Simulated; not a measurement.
# Ag2Nd2, PBE: a self-consistent calculation at fixed positions

Program: an electronic-structure code (development build), plane waves with its own PAW datasets. The cell matches entry 1509480 of the Crystallography Open Database, at 1.024 times its volume per atom.

## Input

Lengths are in Å, energies in eV and positions fractional. Keys for the starting density, mixing and convergence are left out.

```yaml
crystal:
  lattice:
    - [3.74010176, 0.0, 0.0]
    - [0.0, 7.48020352, 0.0]
    - [0.0, 0.0, 3.74010176]
  atoms:
    - { symbol: Ag, position: [0.0, 0.0, 0.0], spin: 0.0 }
    - { symbol: Ag, position: [0.0, 0.5, 0.0], spin: 0.0 }
    - { symbol: Nd, position: [0.5, 0.25, 0.5], spin: 3.0 }
    - { symbol: Nd, position: [0.5, 0.75, 0.5], spin: 3.0 }
kpoints:
  mp_grid: { grid: [5, 3, 5], shift: [0.5, 0.5, 0.5] }
magnetization:
  spin_polarized: true
scf:
  occupations: { method: fermi_dirac, width: 0.0951 }
hamiltonian:
  pseudopotentials: { kind: paw }
  xc: pbe
basis:
  ecutwfc: 420
```

## Result

- Free energy: -29844.1887 eV per cell, -7461.0472 eV per atom (its zero depends on the PAW datasets)
- Energy extrapolated to zero smearing: -29844.0191 eV per cell
- Valence electrons: 66
- k-points at the start of the run: 38 (the crystal's symmetry wasn't imposed)
- Spin: collinear
- Total spin moment of the cell: about 7.6 μB

Electrons near each atom are the smooth valence density's integral over a sphere (radii in Å: Ag 1.40, Nd 1.40). The spheres may overlap, only waves up to 11 Å⁻¹ are summed, and the values aren't ionic charges. The spin moments are the program's own, from other spheres that don't overlap.

| Atom | Electrons | Spin moment, μB |
|---|---|---|
| Ag 1 | 18.09 | 0.05 |
| Ag 2 | 18.09 | 0.05 |
| Nd 3 | 11.55 | 3.51 |
| Nd 4 | 11.55 | 3.50 |

Long-wave Fourier components of the smooth valence density, as its integral over the cell times exp(-iG·r), in electrons:

| h k l | d, Å | Re | Im |
|---|---|---|---|
| 0 0 1 | 3.740 | 12.4 | 0.00 |
| 0 2 0 | 3.740 | 12.4 | 0.00 |
| 1 0 0 | 3.740 | 12.4 | 0.00 |
| 0 2 1 | 2.645 | 33.9 | 0.00 |
| 0 2 -1 | 2.645 | 33.9 | 0.00 |
| 1 0 1 | 2.645 | 33.9 | 0.00 |
| 1 0 -1 | 2.645 | 33.9 | 0.00 |
| 1 2 0 | 2.645 | 33.9 | 0.00 |
| 1 -2 0 | 2.645 | 33.9 | 0.00 |
| 1 2 1 | 2.159 | 10.3 | 0.00 |
| 1 2 -1 | 2.159 | 10.3 | 0.00 |
| 1 -2 1 | 2.159 | 10.3 | 0.00 |
| 1 -2 -1 | 2.159 | 10.3 | 0.00 |
| 0 0 2 | 1.870 | 20.4 | 0.00 |

This state isn't known to be the ground state. An open f shell has many self-consistent states, and a run often ends in a higher one.
